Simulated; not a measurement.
# Ba8F8Co8Sb8, a composed functional: a self-consistent calculation at fixed positions

Program: an electronic-structure code (development build), plane waves with its own PAW datasets. The cell is disordered. It was generated, and needn't be a real material.

## Input

Lengths are in Å, energies in eV and positions fractional. Keys for the starting density, mixing and convergence are left out.

```yaml
crystal:
  lattice:
    - [8.347127, -1.131541, 1.109401]
    - [0.383929, 11.282487, -0.280802]
    - [-2.41042, -0.19477, 8.277071]
  atoms:
    - { symbol: Ba, position: [0.934079, 0.543513, 0.456175] }
    - { symbol: Ba, position: [0.71642, 0.359466, 0.101461] }
    - { symbol: Ba, position: [0.815256, 0.849731, 0.433129] }
    - { symbol: Ba, position: [0.35985, 0.980045, 0.304791] }
    - { symbol: Ba, position: [0.528747, 0.652354, 0.121106] }
    - { symbol: Ba, position: [0.346412, 0.765811, 0.734263] }
    - { symbol: Ba, position: [0.44336, 0.446698, 0.750202] }
    - { symbol: Ba, position: [0.037959, 0.463893, 0.870519] }
    - { symbol: F, position: [0.377487, 0.322159, 0.013528] }
    - { symbol: F, position: [0.168922, 0.420372, 0.339168] }
    - { symbol: F, position: [0.323367, 0.908892, 0.9939] }
    - { symbol: F, position: [0.028642, 0.959682, 0.263158] }
    - { symbol: F, position: [0.81169, 0.8713, 0.762297] }
    - { symbol: F, position: [0.255906, 0.244974, 0.587838] }
    - { symbol: F, position: [0.74066, 0.318197, 0.421818] }
    - { symbol: F, position: [0.257396, 0.040884, 0.716854] }
    - { symbol: Co, position: [0.088996, 0.749641, 0.251517] }
    - { symbol: Co, position: [0.093052, 0.282065, 0.140391] }
    - { symbol: Co, position: [0.668511, 0.914368, 0.040776] }
    - { symbol: Co, position: [0.012922, 0.966858, 0.006474] }
    - { symbol: Co, position: [0.024262, 0.272002, 0.445821] }
    - { symbol: Co, position: [0.258522, 0.132378, 0.995521] }
    - { symbol: Co, position: [0.762823, 0.127411, 0.468973] }
    - { symbol: Co, position: [0.045748, 0.746738, 0.925422] }
    - { symbol: Sb, position: [0.542808, 0.455646, 0.393794] }
    - { symbol: Sb, position: [0.722933, 0.667943, 0.708501] }
    - { symbol: Sb, position: [0.305827, 0.610267, 0.398652] }
    - { symbol: Sb, position: [0.501184, 0.229213, 0.510417] }
    - { symbol: Sb, position: [0.921481, 0.087691, 0.752998] }
    - { symbol: Sb, position: [0.864534, 0.107213, 0.191422] }
    - { symbol: Sb, position: [0.594384, 0.981895, 0.643955] }
    - { symbol: Sb, position: [0.54554, 0.124136, 0.891331] }
kpoints:
  mp_grid: { grid: [2, 2, 2], shift: [0.0, 0.0, 0.0] }
magnetization:
  spin_polarized: false
scf:
  occupations: { method: fermi_dirac }
  lower_state_search: "off"
hamiltonian:
  pseudopotentials: { kind: paw }
  xc: { exchange: b88, correlation: pbe }
basis:
  ecutwfc: 420
```

## Result

- Free energy: -147365.8926 eV per cell, -4605.1841 eV per atom (its zero depends on the PAW datasets)
- Energy extrapolated to zero smearing: -147365.1021 eV per cell
- Valence electrons: 392
- k-points at the start of the run: 8
- Spin: not polarised

Electrons near each atom are the smooth valence density's integral over a sphere (radii in Å: Ba 1.40, F 0.96, Co 1.39, Sb 1.40). The spheres may overlap, only waves up to 11 Å⁻¹ are summed, and the values aren't ionic charges.

| Atom | Electrons |
|---|---|
| Ba 1 | 7.45 |
| Ba 2 | 7.43 |
| Ba 3 | 7.43 |
| Ba 4 | 7.38 |
| Ba 5 | 7.42 |
| Ba 6 | 7.42 |
| Ba 7 | 7.43 |
| Ba 8 | 7.38 |
| F 9 | 6.64 |
| F 10 | 6.66 |
| F 11 | 6.62 |
| F 12 | 6.68 |
| F 13 | 6.66 |
| F 14 | 6.64 |
| F 15 | 6.68 |
| F 16 | 6.60 |
| Co 17 | 16.11 |
| Co 18 | 16.15 |
| Co 19 | 16.10 |
| Co 20 | 16.23 |
| Co 21 | 16.09 |
| Co 22 | 16.07 |
| Co 23 | 16.50 |
| Co 24 | 16.07 |
| Sb 25 | 13.23 |
| Sb 26 | 13.08 |
| Sb 27 | 13.17 |
| Sb 28 | 13.09 |
| Sb 29 | 12.95 |
| Sb 30 | 13.07 |
| Sb 31 | 13.23 |
| Sb 32 | 13.06 |

Long-wave Fourier components of the smooth valence density, as its integral over the cell times exp(-iG·r), in electrons:

| h k l | d, Å | Re | Im |
|---|---|---|---|
| 0 1 0 | 11.203 | 55.4 | -31.7 |
| 0 0 1 | 8.508 | 5.57 | -17.0 |
| 1 0 0 | 8.351 | 24.9 | 5.04 |
| 1 -1 0 | 7.089 | 17.9 | 17.7 |
| 0 1 -1 | 7.024 | 59.6 | 4.06 |
| 0 1 1 | 6.552 | 29.2 | 46.4 |
| 1 0 -1 | 6.476 | 38.0 | 4.29 |
| 1 1 0 | 6.362 | 12.4 | 32.5 |
| 1 -1 -1 | 5.687 | 6.33 | -32.7 |
| 0 2 0 | 5.602 | -11.1 | -13.5 |
| 1 0 1 | 5.550 | 6.73 | -57.8 |
| 1 1 -1 | 5.530 | -7.18 | 30.2 |
| 1 -1 1 | 5.234 | 40.4 | -17.2 |
| 1 -2 0 | 4.915 | -28.8 | 17.4 |

This state isn't known to be the ground state.
